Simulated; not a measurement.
# Cs2Cu4Pd6, PBE with spin-orbit coupling: a self-consistent calculation at fixed positions

Program: an electronic-structure code (development build), plane waves with its own PAW datasets. The cell is a known structure type with other elements put in, at an estimated volume. It was generated, and needn't be a real material.

## Input

Lengths are in Å, energies in eV and positions fractional. Keys for the starting density, mixing and convergence are left out.

```yaml
crystal:
  lattice:
    - [4.436821, 5.549959, 0.0]
    - [4.436821, -5.549959, 0.0]
    - [0.0, 0.0, -5.225721]
  atoms:
    - { symbol: Cs, position: [0.678, 0.322, 0.75] }
    - { symbol: Cs, position: [0.322, 0.678, 0.25] }
    - { symbol: Cu, position: [0.844, 0.844, 0.0] }
    - { symbol: Cu, position: [0.156, 0.156, 0.5] }
    - { symbol: Cu, position: [0.156, 0.156, 0.0] }
    - { symbol: Cu, position: [0.844, 0.844, 0.5] }
    - { symbol: Pd, position: [0.1181, 0.8819, 0.75] }
    - { symbol: Pd, position: [0.8819, 0.1181, 0.25] }
    - { symbol: Pd, position: [0.596, 0.8332, 0.75] }
    - { symbol: Pd, position: [0.404, 0.1668, 0.25] }
    - { symbol: Pd, position: [0.8332, 0.596, 0.25] }
    - { symbol: Pd, position: [0.1668, 0.404, 0.75] }
kpoints:
  mp_grid: { grid: [3, 3, 4], shift: [0.0, 0.0, 0.0] }
magnetization:
  noncollinear: true
  spin_orbit: true
scf:
  occupations: { method: fermi_dirac }
hamiltonian:
  pseudopotentials: { kind: paw_fr }
  xc: pbe
basis:
  ecutwfc: 420
```

## Result

- Free energy: -79691.6897 eV per cell, -6640.9741 eV per atom (its zero depends on the PAW datasets)
- Energy extrapolated to zero smearing: -79691.5873 eV per cell
- Valence electrons: 202
- k-points at the start of the run: 12
- Spin: spinor wavefunctions, with every site's spin moment under 0.01 μB

Electrons near each atom are the smooth valence density's integral over a sphere (radii in Å: Cs 1.40, Cu 1.40, Pd 1.40). The spheres may overlap, only waves up to 11 Å⁻¹ are summed, and the values aren't ionic charges.

| Atom | Electrons |
|---|---|
| Cs 1 | 6.69 |
| Cs 2 | 6.69 |
| Cu 3 | 19.41 |
| Cu 4 | 19.41 |
| Cu 5 | 19.41 |
| Cu 6 | 19.41 |
| Pd 7 | 17.46 |
| Pd 8 | 17.46 |
| Pd 9 | 17.42 |
| Pd 10 | 17.42 |
| Pd 11 | 17.42 |
| Pd 12 | 17.42 |

Long-wave Fourier components of the smooth valence density, as its integral over the cell times exp(-iG·r), in electrons:

| h k l | d, Å | Re | Im |
|---|---|---|---|
| 1 0 0 | 6.931 | 47.4 | 0.00 |
| 0 1 0 | 6.931 | 47.4 | 0.00 |
| 1 -1 0 | 5.550 | 69.8 | 0.00 |
| 1 1 0 | 4.437 | -38.5 | 0.00 |
| 0 1 1 | 4.173 | -18.8 | 0.00 |
| 0 1 -1 | 4.173 | 18.8 | 0.00 |
| 1 0 1 | 4.173 | 18.8 | 0.00 |
| 1 0 -1 | 4.173 | -18.8 | 0.00 |
| 1 -1 1 | 3.805 | -20.3 | 0.00 |
| 1 -1 -1 | 3.805 | 20.3 | 0.00 |
| 2 0 0 | 3.466 | -29.7 | 0.00 |
| 0 2 0 | 3.466 | -29.7 | 0.00 |
| 2 -1 0 | 3.415 | 32.8 | 0.00 |
| 1 -2 0 | 3.415 | 32.8 | 0.00 |

This state isn't known to be the ground state.
